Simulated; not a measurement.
# Se2Mo, a composed functional: a self-consistent calculation at fixed positions

Program: an electronic-structure code (development build), plane waves with its own PAW datasets. The cell is strained, with displaced atoms. It was generated, and needn't be a real material.

## Input

Lengths are in Å, energies in eV and positions fractional. Keys for the starting density, mixing and convergence are left out.

```yaml
crystal:
  lattice:
    - [3.299603, -0.001201, -0.005216]
    - [-1.650842, 2.835656, -0.020714]
    - [-1.66039, 0.892741, 6.350598]
  atoms:
    - { symbol: Se, position: [0.691467, 0.116714, 0.255734] }
    - { symbol: Mo, position: [0.285996, 0.600815, 0.016164] }
    - { symbol: Se, position: [0.500495, 0.369051, 0.745617] }
kpoints:
  mp_grid: { grid: [4, 4, 2], shift: [0, 0, 0] }
magnetization:
  spin_polarized: false
scf:
  occupations: { method: gaussian, width: 0.2861 }
hamiltonian:
  pseudopotentials: { kind: paw }
  xc: { exchange: pbe, correlation: pbe, exx: { coeff: 0.085 } }
basis:
  ecutwfc: 420
```

## Result

The hybrid ran on the mesh above. Its free energy and density were then corrected to a 6×6×3 mesh, by adding the change that a PBE run showed between the two meshes.

- Free energy: -15897.0206 eV per cell, -5299.0069 eV per atom (its zero depends on the PAW datasets)
- Valence electrons: 46
- k-points at the start of the run: 20
- Spin: not polarised

Electrons near each atom are the smooth valence density's integral over a sphere (radii in Å: Se 1.40, Mo 1.40). The spheres may overlap, only waves up to 11 Å⁻¹ are summed, and the values aren't ionic charges.

| Atom | Electrons |
|---|---|
| Se 1 | 15.40 |
| Mo 2 | 12.97 |
| Se 3 | 15.12 |

Long-wave Fourier components of the smooth valence density, as its integral over the cell times exp(-iG·r), in electrons:

| h k l | d, Å | Re | Im |
|---|---|---|---|
| 0 0 1 | 6.355 | 11.0 | -1.22 |
| 0 0 2 | 3.178 | -14.5 | -1.44 |
| 1 -1 -1 | 2.819 | -15.8 | -10.1 |
| 1 0 0 | 2.815 | -15.8 | 2.77 |
| 0 1 0 | 2.811 | -5.12 | -10.4 |
| 1 0 -1 | 2.740 | -9.96 | -0.73 |
| 1 -1 0 | 2.737 | -4.96 | 3.52 |
| 0 1 1 | 2.705 | -4.52 | -9.34 |
| 0 1 -1 | 2.454 | -5.82 | 16.9 |
| 1 -1 -2 | 2.442 | -0.72 | 8.44 |
| 1 0 1 | 2.435 | 7.14 | -11.9 |
| 1 0 -2 | 2.296 | 12.5 | -14.0 |
| 1 -1 1 | 2.290 | 9.02 | 19.1 |
| 0 1 2 | 2.257 | -3.95 | 16.9 |

This state isn't known to be the ground state.
